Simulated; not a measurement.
# La2GeCdO6, r2SCAN: a self-consistent calculation at fixed positions

Program: an electronic-structure code (development build), plane waves with its own PAW datasets. The cell is a known structure type with other elements put in, then strained and with its atoms displaced. It was generated, and needn't be a real material.

## Input

Lengths are in Å, energies in eV and positions fractional. Keys for the starting density, mixing and convergence are left out.

```yaml
crystal:
  lattice:
    - [2.676084, 1.591723, 4.447255]
    - [-2.774345, 1.668683, 4.480646]
    - [0.017519, -3.178771, 4.434713]
  atoms:
    - { symbol: La, position: [0.741038, 0.779027, 0.745903] }
    - { symbol: Ge, position: [0.505199, 0.501501, 0.507899] }
    - { symbol: Cd, position: [0.02717, 0.006171, 0.027761] }
    - { symbol: O, position: [0.713303, 0.251556, 0.781018] }
    - { symbol: O, position: [0.811655, 0.700481, 0.199666] }
    - { symbol: O, position: [0.229273, 0.815935, 0.702022] }
    - { symbol: O, position: [0.18438, 0.346665, 0.746885] }
    - { symbol: O, position: [0.716002, 0.241089, 0.316867] }
    - { symbol: O, position: [0.339666, 0.759292, 0.172158] }
    - { symbol: La, position: [0.23058, 0.274895, 0.293337] }
kpoints:
  mp_grid: { grid: [4, 4, 4], shift: [0.0, 0.0, 0.5] }
magnetization:
  spin_polarized: false
scf:
  occupations: { method: gaussian, width: 0.0666 }
  lower_state_search: "off"
hamiltonian:
  pseudopotentials: { kind: paw }
  xc: r2scan
basis:
  ecutwfc: 500
```

## Result

- Free energy: -28519.5070 eV per cell, -2851.9507 eV per atom (its zero depends on the PAW datasets)
- Energy extrapolated to zero smearing: -28519.5070 eV per cell
- Valence electrons: 92
- k-points at the start of the run: 32
- Spin: not polarised

Electrons near each atom are the smooth valence density's integral over a sphere (radii in Å: La 1.40, Ge 1.40, Cd 1.40, O 0.95). The spheres may overlap, only waves up to 11 Å⁻¹ are summed, and the values aren't ionic charges.

| Atom | Electrons |
|---|---|
| La 1 | 8.25 |
| Ge 2 | 14.52 |
| Cd 3 | 19.90 |
| O 4 | 5.77 |
| O 5 | 5.78 |
| O 6 | 5.78 |
| O 7 | 5.83 |
| O 8 | 5.91 |
| O 9 | 5.92 |
| La 10 | 8.20 |

Long-wave Fourier components of the smooth valence density, as its integral over the cell times exp(-iG·r), in electrons:

| h k l | d, Å | Re | Im |
|---|---|---|---|
| 0 1 0 | 4.540 | 3.24 | -0.27 |
| 0 0 1 | 4.506 | 4.25 | -0.99 |
| 1 1 1 | 4.454 | 1.25 | -5.32 |
| 1 0 0 | 4.415 | 4.88 | -1.65 |
| 1 1 0 | 3.924 | 23.5 | -3.32 |
| 1 0 1 | 3.867 | 23.2 | -2.62 |
| 0 1 1 | 3.844 | 23.2 | 3.06 |
| 0 1 -1 | 2.797 | 20.1 | 5.00 |
| 1 2 1 | 2.763 | 20.6 | -6.59 |
| 1 0 -1 | 2.729 | 19.3 | -1.02 |
| 1 1 2 | 2.728 | 17.8 | -8.31 |
| 1 -1 0 | 2.724 | 17.7 | -1.09 |
| 2 1 1 | 2.714 | 19.0 | -6.35 |
| 1 2 0 | 2.386 | 12.9 | -4.81 |

This state isn't known to be the ground state.
